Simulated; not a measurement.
# SrF4Rh6Zn3Ti, r2SCAN: a self-consistent calculation at fixed positions

Program: an electronic-structure code (development build), plane waves with its own PAW datasets. The cell is a stack of two films. It was generated, and needn't be a real material.

## Input

Lengths are in Å, energies in eV and positions fractional. Keys for the starting density, mixing and convergence are left out.

```yaml
crystal:
  lattice:
    - [6.042189, -0.018668, 0.044997]
    - [0.011398, -3.69182, -0.003554]
    - [0.067098, 0.008681, 9.050977]
  atoms:
    - { symbol: Sr, position: [0.598614, 0.07926, 0.454306] }
    - { symbol: F, position: [0.323876, 0.568049, 0.588892] }
    - { symbol: F, position: [0.878574, 0.550038, 0.58068] }
    - { symbol: F, position: [0.607411, 0.569511, 0.218507] }
    - { symbol: Rh, position: [0.424964, 0.04062, 0.11973] }
    - { symbol: Rh, position: [0.800516, 0.048881, 0.098549] }
    - { symbol: Rh, position: [0.129455, 0.076914, 0.497274] }
    - { symbol: F, position: [0.113895, 0.093542, 0.23404] }
    - { symbol: Rh, position: [0.90725, 0.541498, 0.332979] }
    - { symbol: Rh, position: [0.314213, 0.586562, 0.331389] }
    - { symbol: Rh, position: [0.109642, 0.582307, 0.076582] }
    - { symbol: Zn, position: [0.983767, 0.776466, 0.876511] }
    - { symbol: Zn, position: [0.264343, 0.30504, 0.76286] }
    - { symbol: Zn, position: [0.733346, 0.245917, 0.757552] }
    - { symbol: Ti, position: [0.48479, 0.792761, 0.893083] }
kpoints:
  mp_grid: { grid: [3, 5, 2], shift: [0.0, 0.0, 0.0] }
magnetization:
  spin_polarized: false
scf:
  occupations: { method: gaussian, width: 0.0568 }
  lower_state_search: "off"
hamiltonian:
  pseudopotentials: { kind: paw }
  xc: r2scan
basis:
  ecutwfc: 500
```

## Result

- Free energy: -57756.5531 eV per cell, -3850.4369 eV per atom (its zero depends on the PAW datasets)
- Energy extrapolated to zero smearing: -57756.5446 eV per cell
- Valence electrons: 188
- k-points at the start of the run: 16
- Spin: not polarised

Electrons near each atom are the smooth valence density's integral over a sphere (radii in Å: Sr 1.40, F 0.96, Rh 1.40, Zn 1.40, Ti 1.40). The spheres may overlap, only waves up to 11 Å⁻¹ are summed, and the values aren't ionic charges.

| Atom | Electrons |
|---|---|
| Sr 1 | 8.33 |
| F 2 | 6.77 |
| F 3 | 6.72 |
| F 4 | 6.82 |
| Rh 5 | 16.69 |
| Rh 6 | 16.48 |
| Rh 7 | 16.23 |
| F 8 | 6.81 |
| Rh 9 | 16.50 |
| Rh 10 | 16.66 |
| Rh 11 | 16.64 |
| Zn 12 | 11.88 |
| Zn 13 | 11.63 |
| Zn 14 | 11.34 |
| Ti 15 | 11.04 |

Long-wave Fourier components of the smooth valence density, as its integral over the cell times exp(-iG·r), in electrons:

| h k l | d, Å | Re | Im |
|---|---|---|---|
| 0 0 1 | 9.050 | 7.26 | -27.2 |
| 1 0 0 | 6.042 | 13.5 | -15.4 |
| 1 0 1 | 5.060 | -9.64 | 5.15 |
| 1 0 -1 | 4.991 | -1.73 | 11.1 |
| 0 0 2 | 4.525 | -4.60 | -2.71 |
| 0 1 0 | 3.692 | -3.89 | 3.12 |
| 1 0 2 | 3.648 | 10.2 | -2.15 |
| 1 0 -2 | 3.596 | 7.63 | -7.35 |
| 0 1 -1 | 3.421 | 5.86 | 9.20 |
| 0 1 1 | 3.416 | 24.5 | 13.6 |
| 1 1 0 | 3.159 | -5.92 | 10.8 |
| 1 -1 0 | 3.142 | -14.8 | 4.05 |
| 2 0 0 | 3.021 | -4.92 | 9.31 |
| 0 0 3 | 3.017 | -16.9 | -16.6 |

This state isn't known to be the ground state.
